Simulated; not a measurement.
# F6KRb2Cd, a composed functional: a self-consistent calculation at fixed positions

Program: an electronic-structure code (development build), plane waves with its own PAW datasets. The cell is a known structure type with other elements put in, then strained and with its atoms displaced. It was generated, and needn't be a real material.

## Input

Lengths are in Å, energies in eV and positions fractional. Keys for the starting density, mixing and convergence are left out.

```yaml
crystal:
  lattice:
    - [-0.035594, 4.536172, 4.358863]
    - [4.564666, 0.011783, 4.311486]
    - [4.615418, 4.539546, -0.038968]
  atoms:
    - { symbol: F, position: [0.752677, 0.232557, 0.264791] }
    - { symbol: F, position: [0.244381, 0.791871, 0.231773] }
    - { symbol: F, position: [0.236345, 0.803891, 0.72812] }
    - { symbol: F, position: [0.747159, 0.199915, 0.776289] }
    - { symbol: F, position: [0.25974, 0.243859, 0.762753] }
    - { symbol: F, position: [0.756729, 0.750234, 0.252071] }
    - { symbol: K, position: [0.479994, 0.48738, 0.51384] }
    - { symbol: Rb, position: [0.259454, 0.245095, 0.277149] }
    - { symbol: Rb, position: [0.728559, 0.744498, 0.778667] }
    - { symbol: Cd, position: [0.982863, 0.044179, 0.002793] }
kpoints:
  mp_grid: { grid: [4, 4, 4], shift: [0.5, 0.5, 0.0] }
magnetization:
  spin_polarized: false
scf:
  occupations: { method: fermi_dirac }
  lower_state_search: "off"
hamiltonian:
  pseudopotentials: { kind: paw }
  xc: { exchange: pbe, correlation: pbe }
basis:
  ecutwfc: 420
```

## Result

- Free energy: -21182.4000 eV per cell, -2118.2400 eV per atom (its zero depends on the PAW datasets)
- Energy extrapolated to zero smearing: -21182.3022 eV per cell
- Valence electrons: 89
- k-points at the start of the run: 32
- Spin: not polarised

Electrons near each atom are the smooth valence density's integral over a sphere (radii in Å: F 0.96, K 1.40, Rb 1.40, Cd 1.40). The spheres may overlap, only waves up to 11 Å⁻¹ are summed, and the values aren't ionic charges.

| Atom | Electrons |
|---|---|
| F 1 | 6.68 |
| F 2 | 6.64 |
| F 3 | 6.62 |
| F 4 | 6.66 |
| F 5 | 6.70 |
| F 6 | 6.62 |
| K 7 | 8.20 |
| Rb 8 | 7.45 |
| Rb 9 | 7.44 |
| Cd 10 | 18.75 |

Long-wave Fourier components of the smooth valence density, as its integral over the cell times exp(-iG·r), in electrons:

| h k l | d, Å | Re | Im |
|---|---|---|---|
| 0 0 1 | 5.225 | 10.7 | 0.18 |
| 1 0 0 | 5.221 | 9.19 | 0.92 |
| 1 1 1 | 5.165 | 9.41 | -4.13 |
| 0 1 0 | 5.147 | 16.1 | -5.37 |
| 0 1 1 | 4.607 | 23.1 | -2.22 |
| 1 0 1 | 4.532 | 23.6 | 2.84 |
| 1 1 0 | 4.354 | 22.5 | -2.16 |
| 1 1 2 | 3.236 | 16.3 | -6.27 |
| 1 -1 0 | 3.225 | 17.0 | 3.11 |
| 1 0 -1 | 3.195 | 16.4 | 5.27 |
| 2 1 1 | 3.143 | 16.5 | 0.20 |
| 0 1 -1 | 3.137 | 16.2 | -3.58 |
| 1 2 1 | 3.134 | 14.6 | -2.69 |
| 0 1 2 | 2.776 | 7.84 | -3.46 |

This state isn't known to be the ground state.
